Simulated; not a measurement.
# O2, PBE: a self-consistent calculation at fixed positions

Program: an electronic-structure code (development build), plane waves with its own PAW datasets. The system is an isolated atom, molecule or cluster in a periodic box.

## Input

Lengths are in Å, energies in eV and positions fractional. Keys for the starting density, mixing and convergence are left out.

```yaml
crystal:
  lattice:
    - [5.760148, 0.0, 0.0]
    - [0.0, 8.845818, 0.0]
    - [0.0, 0.0, 10.237182]
  atoms:
    - { symbol: O, position: [0.076893, 0.776055, 0.770914] }
    - { symbol: O, position: [0.055755, 0.608502, 0.716356] }
kpoints:
  mp_grid: { grid: [1, 1, 1], shift: [0.0, 0.0, 0.0] }
magnetization:
  spin_polarized: false
scf:
  occupations: { method: fermi_dirac }
  lower_state_search: "off"
hamiltonian:
  pseudopotentials: { kind: paw }
  xc: pbe
basis:
  ecutwfc: 420
```

## Result

- Free energy: -1126.8212 eV per cell, -563.4106 eV per atom (its zero depends on the PAW datasets)
- Energy extrapolated to zero smearing: -1126.6826 eV per cell
- Valence electrons: 12
- k-points at the start of the run: 1
- Spin: not polarised

Electrons near each atom are the smooth valence density's integral over a sphere (radii in Å: O 0.95). The spheres may overlap, only waves up to 11 Å⁻¹ are summed, and the values aren't ionic charges.

| Atom | Electrons |
|---|---|
| O 1 | 5.18 |
| O 2 | 5.18 |

Long-wave Fourier components of the smooth valence density, as its integral over the cell times exp(-iG·r), in electrons:

| h k l | d, Å | Re | Im |
|---|---|---|---|
| 0 0 1 | 10.237 | -0.46 | 11.4 |
| 0 1 0 | 8.846 | -3.53 | 9.29 |
| 0 1 1 | 6.693 | -7.85 | -3.34 |
| 0 1 -1 | 6.693 | 9.87 | 3.30 |
| 1 0 0 | 5.760 | 9.85 | -4.36 |
| 0 0 2 | 5.119 | -9.87 | -0.79 |
| 1 0 1 | 5.020 | 3.74 | 9.44 |
| 1 0 -1 | 5.020 | -4.58 | -9.33 |
| 1 1 0 | 4.827 | 0.47 | 8.59 |
| 1 -1 0 | 4.827 | -6.52 | -6.60 |
| 0 1 2 | 4.430 | 2.80 | -5.90 |
| 0 1 -2 | 4.430 | 2.76 | -9.50 |
| 0 2 0 | 4.423 | -3.75 | -3.33 |
| 1 1 1 | 4.366 | -7.26 | 0.10 |

This state isn't known to be the ground state.
